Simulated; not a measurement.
# Fe2F6, r2SCAN: a self-consistent calculation at fixed positions

Program: an electronic-structure code (development build), plane waves with its own PAW datasets. The cell is a known structure type with other elements put in, at an estimated volume. It was generated, and needn't be a real material.

## Input

Lengths are in Å, energies in eV and positions fractional. Keys for the starting density, mixing and convergence are left out.

```yaml
crystal:
  lattice:
    - [3.83716678, 0.0, 0.0]
    - [0.0, 3.83716678, 0.0]
    - [0.0, 0.0, 7.67433356]
  atoms:
    - { symbol: Fe, position: [0.0, 0.0, 0.0], spin: 4.0 }
    - { symbol: Fe, position: [0.0, 0.0, 0.5], spin: -4.0 }
    - { symbol: F, position: [0.5, 0.0, 0.0] }
    - { symbol: F, position: [0.5, 0.0, 0.5] }
    - { symbol: F, position: [0.0, 0.5, 0.0] }
    - { symbol: F, position: [0.0, 0.5, 0.5] }
    - { symbol: F, position: [0.0, 0.0, 0.25] }
    - { symbol: F, position: [0.0, 0.0, 0.75] }
kpoints:
  mp_grid: { grid: [5, 5, 3], shift: [0.5, 0.5, 0.5] }
magnetization:
  spin_polarized: true
scf:
  occupations: { method: fermi_dirac, width: 0.0295 }
hamiltonian:
  pseudopotentials: { kind: paw }
  xc: r2scan
basis:
  ecutwfc: 500
```

## Result

- Free energy: -13833.5219 eV per cell, -1729.1902 eV per atom (its zero depends on the PAW datasets)
- Energy extrapolated to zero smearing: -13833.5219 eV per cell
- Valence electrons: 74
- k-points at the start of the run: 12
- Spin: collinear
- Total spin moment of the cell: about 0.0 μB

Electrons near each atom are the smooth valence density's integral over a sphere (radii in Å: Fe 1.40, F 0.96). The spheres may overlap, only waves up to 11 Å⁻¹ are summed, and the values aren't ionic charges. The spin moments are the program's own, from other spheres that don't overlap.

| Atom | Electrons | Spin moment, μB |
|---|---|---|
| Fe 1 | 16.03 | 4.04 |
| Fe 2 | 16.03 | -4.04 |
| F 3 | 6.78 | 0.18 |
| F 4 | 6.78 | -0.18 |
| F 5 | 6.78 | 0.18 |
| F 6 | 6.78 | -0.18 |
| F 7 | 6.78 | 0.00 |
| F 8 | 6.78 | 0.00 |

Long-wave Fourier components of the smooth valence density, as its integral over the cell times exp(-iG·r), in electrons:

| h k l | d, Å | Re | Im |
|---|---|---|---|
| 0 0 2 | 3.837 | 36.8 | 0.00 |
| 0 1 0 | 3.837 | 36.8 | 0.00 |
| 1 0 0 | 3.837 | 36.8 | 0.00 |
| 0 1 2 | 2.713 | 10.5 | 0.00 |
| 0 1 -2 | 2.713 | 10.5 | 0.00 |
| 1 0 2 | 2.713 | 10.5 | 0.00 |
| 1 0 -2 | 2.713 | 10.5 | 0.00 |
| 1 1 0 | 2.713 | 10.5 | 0.00 |
| 1 -1 0 | 2.713 | 10.5 | 0.00 |
| 1 1 2 | 2.215 | -8.37 | 0.00 |
| 1 1 -2 | 2.215 | -8.37 | 0.00 |
| 1 -1 2 | 2.215 | -8.37 | 0.00 |
| 1 -1 -2 | 2.215 | -8.37 | 0.00 |
| 0 0 4 | 1.919 | 39.1 | 0.00 |

This state isn't known to be the ground state.
